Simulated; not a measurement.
# Rh4Sb4, PBE: a self-consistent calculation at fixed positions

Program: an electronic-structure code (development build), plane waves with its own PAW datasets. The cell matches entry 9008942 of the Crystallography Open Database, at 1.009 times its volume per atom.

## Input

Lengths are in Å, energies in eV and positions fractional. Keys for the starting density, mixing and convergence are left out.

```yaml
crystal:
  lattice:
    - [6.352308, 0.0, 0.0]
    - [0.0, 5.970146, 0.0]
    - [0.0, 0.0, 3.887817]
  atoms:
    - { symbol: Rh, position: [0.192, 0.01, 0.25] }
    - { symbol: Rh, position: [0.808, 0.99, 0.75] }
    - { symbol: Rh, position: [0.692, 0.49, 0.75] }
    - { symbol: Rh, position: [0.308, 0.51, 0.25] }
    - { symbol: Sb, position: [0.59, 0.195, 0.25] }
    - { symbol: Sb, position: [0.41, 0.805, 0.75] }
    - { symbol: Sb, position: [0.09, 0.305, 0.75] }
    - { symbol: Sb, position: [0.91, 0.695, 0.25] }
kpoints:
  mp_grid: { grid: [3, 3, 5], shift: [0.0, 0.5, 0.5] }
magnetization:
  spin_polarized: false
scf:
  occupations: { method: fermi_dirac, width: 0.0995 }
  lower_state_search: "off"
hamiltonian:
  pseudopotentials: { kind: paw }
  xc: pbe
basis:
  ecutwfc: 420
```

## Result

- Free energy: -51553.2630 eV per cell, -6444.1579 eV per atom (its zero depends on the PAW datasets)
- Energy extrapolated to zero smearing: -51553.2176 eV per cell
- Valence electrons: 128
- k-points at the start of the run: 12
- Spin: not polarised

Electrons near each atom are the smooth valence density's integral over a sphere (radii in Å: Rh 1.40, Sb 1.40). The spheres may overlap, only waves up to 11 Å⁻¹ are summed, and the values aren't ionic charges.

| Atom | Electrons |
|---|---|
| Rh 1 | 16.43 |
| Rh 2 | 16.43 |
| Rh 3 | 16.43 |
| Rh 4 | 16.43 |
| Sb 5 | 13.27 |
| Sb 6 | 13.27 |
| Sb 7 | 13.27 |
| Sb 8 | 13.27 |

Long-wave Fourier components of the smooth valence density, as its integral over the cell times exp(-iG·r), in electrons:

| h k l | d, Å | Re | Im |
|---|---|---|---|
| 1 1 0 | 4.350 | 6.34 | 0.00 |
| 1 -1 0 | 4.350 | 6.34 | 0.00 |
| 1 0 1 | 3.316 | -22.9 | 0.00 |
| 1 0 -1 | 3.316 | 22.9 | 0.00 |
| 2 0 0 | 3.176 | -17.8 | 0.00 |
| 0 2 0 | 2.985 | 15.4 | 0.00 |
| 1 1 1 | 2.899 | 26.4 | 0.00 |
| 1 1 -1 | 2.899 | -26.4 | 0.00 |
| 1 -1 1 | 2.899 | -26.4 | 0.00 |
| 1 -1 -1 | 2.899 | 26.4 | 0.00 |
| 2 1 0 | 2.804 | -30.1 | 0.00 |
| 2 -1 0 | 2.804 | 30.1 | 0.00 |
| 1 2 0 | 2.702 | 6.51 | 0.00 |
| 1 -2 0 | 2.702 | -6.51 | 0.00 |

This state isn't known to be the ground state.
